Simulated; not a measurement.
# Bi2Ni2O10P2, PBE +U: a self-consistent calculation at fixed positions

Program: an electronic-structure code (development build), plane waves with its own PAW datasets. The cell is disordered. It was generated, and needn't be a real material.

## Input

Lengths are in Å, energies in eV and positions fractional. Keys for the starting density, mixing and convergence are left out.

```yaml
crystal:
  lattice:
    - [6.084853, 0.557977, -0.213983]
    - [1.158601, 5.693005, -0.133862]
    - [0.620267, -0.737681, 5.85602]
  atoms:
    - { symbol: Bi, position: [0.840476, 0.797638, 0.054318] }
    - { symbol: Bi, position: [0.887318, 0.200443, 0.782082] }
    - { symbol: Ni, position: [0.510549, 0.642837, 0.777716] }
    - { symbol: Ni, position: [0.38074, 0.13624, 0.207346] }
    - { symbol: O, position: [0.052679, 0.064105, 0.372984] }
    - { symbol: O, position: [0.328722, 0.815959, 0.417459] }
    - { symbol: P, position: [0.740504, 0.85511, 0.524617] }
    - { symbol: P, position: [0.359414, 0.10354, 0.715365] }
    - { symbol: O, position: [0.253401, 0.768299, 0.106735] }
    - { symbol: O, position: [0.81703, 0.467494, 0.488468] }
    - { symbol: O, position: [0.663382, 0.222926, 0.426275] }
    - { symbol: O, position: [0.604812, 0.577933, 0.25443] }
    - { symbol: O, position: [0.188997, 0.553717, 0.308397] }
    - { symbol: O, position: [0.178576, 0.42107, 0.975515] }
    - { symbol: O, position: [0.866602, 0.286685, 0.196861] }
    - { symbol: O, position: [0.092757, 0.694644, 0.624741] }
kpoints:
  mp_grid: { grid: [3, 3, 3], shift: [0.0, 0.5, 0.0] }
magnetization:
  spin_polarized: false
scf:
  occupations: { method: fermi_dirac }
  lower_state_search: "off"
hamiltonian:
  pseudopotentials: { kind: paw }
  xc: pbe
  hubbard:
    projectors: all-electron-ortho-atomic
    sites: [{ species: Ni, l: d, u_eff: 6.55 }]
basis:
  ecutwfc: 420
```

## Result

- Free energy: -43611.8246 eV per cell, -2725.7390 eV per atom (its zero depends on the PAW datasets)
- Energy extrapolated to zero smearing: -43611.6093 eV per cell
- Valence electrons: 136
- k-points at the start of the run: 14
- Spin: not polarised

Electrons near each atom are the smooth valence density's integral over a sphere (radii in Å: Bi 1.40, Ni 1.38, O 0.95, P 1.39). The spheres may overlap, only waves up to 11 Å⁻¹ are summed, and the values aren't ionic charges.

| Atom | Electrons |
|---|---|
| Bi 1 | 12.59 |
| Bi 2 | 12.69 |
| Ni 3 | 17.19 |
| Ni 4 | 17.04 |
| O 5 | 5.36 |
| O 6 | 5.28 |
| P 7 | 4.34 |
| P 8 | 4.13 |
| O 9 | 5.31 |
| O 10 | 5.38 |
| O 11 | 5.37 |
| O 12 | 5.32 |
| O 13 | 5.23 |
| O 14 | 5.38 |
| O 15 | 5.34 |
| O 16 | 5.33 |

Eigenvalues of the Hubbard occupation matrices (for one spin):

- Ni 3 3d: 0.62 0.93 0.96 0.98 0.98
- Ni 4 3d: 0.50 0.95 0.97 0.97 0.99

Long-wave Fourier components of the smooth valence density, as the integral over the cell of the density times exp(-iG·r), in electrons:

| h k l | d, Å | Re | Im |
|---|---|---|---|
| 0 0 1 | 5.861 | 3.20 | -11.6 |
| 1 0 0 | 5.825 | -5.04 | 0.73 |
| 0 1 0 | 5.503 | -1.82 | 4.52 |
| 1 1 0 | 4.775 | 6.90 | -13.3 |
| 1 0 1 | 4.352 | -12.0 | -1.47 |
| 0 1 -1 | 4.343 | 10.9 | 14.6 |
| 1 0 -1 | 3.941 | 12.2 | -3.49 |
| 1 1 -1 | 3.789 | -21.8 | -10.8 |
| 0 1 1 | 3.747 | -10.9 | -8.06 |
| 1 1 1 | 3.620 | -1.28 | 23.1 |
| 1 -1 0 | 3.511 | -0.77 | 3.17 |
| 1 -1 1 | 3.239 | -12.3 | 13.3 |
| 2 1 0 | 2.966 | 13.2 | 22.6 |
| 0 0 2 | 2.930 | -22.1 | -0.02 |

This state isn't known to be the ground state. Spin polarisation was switched off, and a magnetic state may lie much lower.
